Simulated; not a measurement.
# Ga4Ge4Tm4, PBE: a self-consistent calculation at fixed positions

Program: an electronic-structure code (development build), plane waves with its own PAW datasets. The cell is disordered. It was generated, and needn't be a real material.

## Input

Lengths are in Å, energies in eV and positions fractional. Keys for the starting density, mixing and convergence are left out.

```yaml
crystal:
  lattice:
    - [6.381861, -0.695264, -0.131406]
    - [-0.082606, 7.084726, -0.261569]
    - [-0.94053, 1.310665, 6.330959]
  atoms:
    - { symbol: Ga, position: [0.743216, 0.607415, 0.021732] }
    - { symbol: Ga, position: [0.051741, 0.614554, 0.665639] }
    - { symbol: Ga, position: [0.933381, 0.890155, 0.805156] }
    - { symbol: Ga, position: [0.330213, 0.882295, 0.550132] }
    - { symbol: Ge, position: [0.258533, 0.454446, 0.015981] }
    - { symbol: Ge, position: [0.106996, 0.588207, 0.292567] }
    - { symbol: Ge, position: [0.920697, 0.899134, 0.195339] }
    - { symbol: Ge, position: [0.489787, 0.916602, 0.938069] }
    - { symbol: Tm, position: [0.251219, 0.265025, 0.634753] }
    - { symbol: Tm, position: [0.661409, 0.171504, 0.322527] }
    - { symbol: Tm, position: [0.786758, 0.265489, 0.828349] }
    - { symbol: Tm, position: [0.602639, 0.619632, 0.430374] }
kpoints:
  mp_grid: { grid: [3, 3, 3], shift: [0.0, 0.5, 0.0] }
magnetization:
  spin_polarized: false
scf:
  occupations: { method: fermi_dirac }
  lower_state_search: "off"
hamiltonian:
  pseudopotentials: { kind: paw }
  xc: pbe
basis:
  ecutwfc: 420
```

## Result

- Free energy: -83958.7086 eV per cell, -6996.5591 eV per atom (its zero depends on the PAW datasets)
- Energy extrapolated to zero smearing: -83957.9588 eV per cell
- Valence electrons: 200
- k-points at the start of the run: 14
- Spin: not polarised

Electrons near each atom are the smooth valence density's integral over a sphere (radii in Å: Ga 1.40, Ge 1.40, Tm 1.40). The spheres may overlap, only waves up to 11 Å⁻¹ are summed, and the values aren't ionic charges.

| Atom | Electrons |
|---|---|
| Ga 1 | 12.10 |
| Ga 2 | 12.22 |
| Ga 3 | 12.04 |
| Ga 4 | 12.02 |
| Ge 5 | 12.79 |
| Ge 6 | 13.02 |
| Ge 7 | 12.96 |
| Ge 8 | 12.76 |
| Tm 9 | 20.90 |
| Tm 10 | 20.81 |
| Tm 11 | 20.93 |
| Tm 12 | 20.88 |

Long-wave Fourier components of the smooth valence density, as its integral over the cell times exp(-iG·r), in electrons:

| h k l | d, Å | Re | Im |
|---|---|---|---|
| 0 1 0 | 6.962 | -11.5 | 2.29 |
| 0 0 1 | 6.350 | -7.98 | 9.12 |
| 1 0 0 | 6.284 | 0.59 | 16.6 |
| 0 1 1 | 5.081 | 21.8 | 5.63 |
| 1 0 -1 | 4.898 | -5.28 | 5.49 |
| 1 -1 0 | 4.892 | -9.45 | 2.20 |
| 1 1 0 | 4.467 | -4.03 | 19.6 |
| 1 -1 -1 | 4.409 | -5.01 | 10.4 |
| 0 1 -1 | 4.380 | -13.1 | -4.40 |
| 1 0 1 | 4.133 | 29.4 | 30.5 |
| 1 1 -1 | 3.697 | -17.6 | 20.5 |
| 1 1 1 | 3.612 | 18.4 | 0.34 |
| 1 -1 1 | 3.498 | -1.58 | 8.45 |
| 0 2 0 | 3.481 | -13.5 | -9.25 |

This state isn't known to be the ground state.
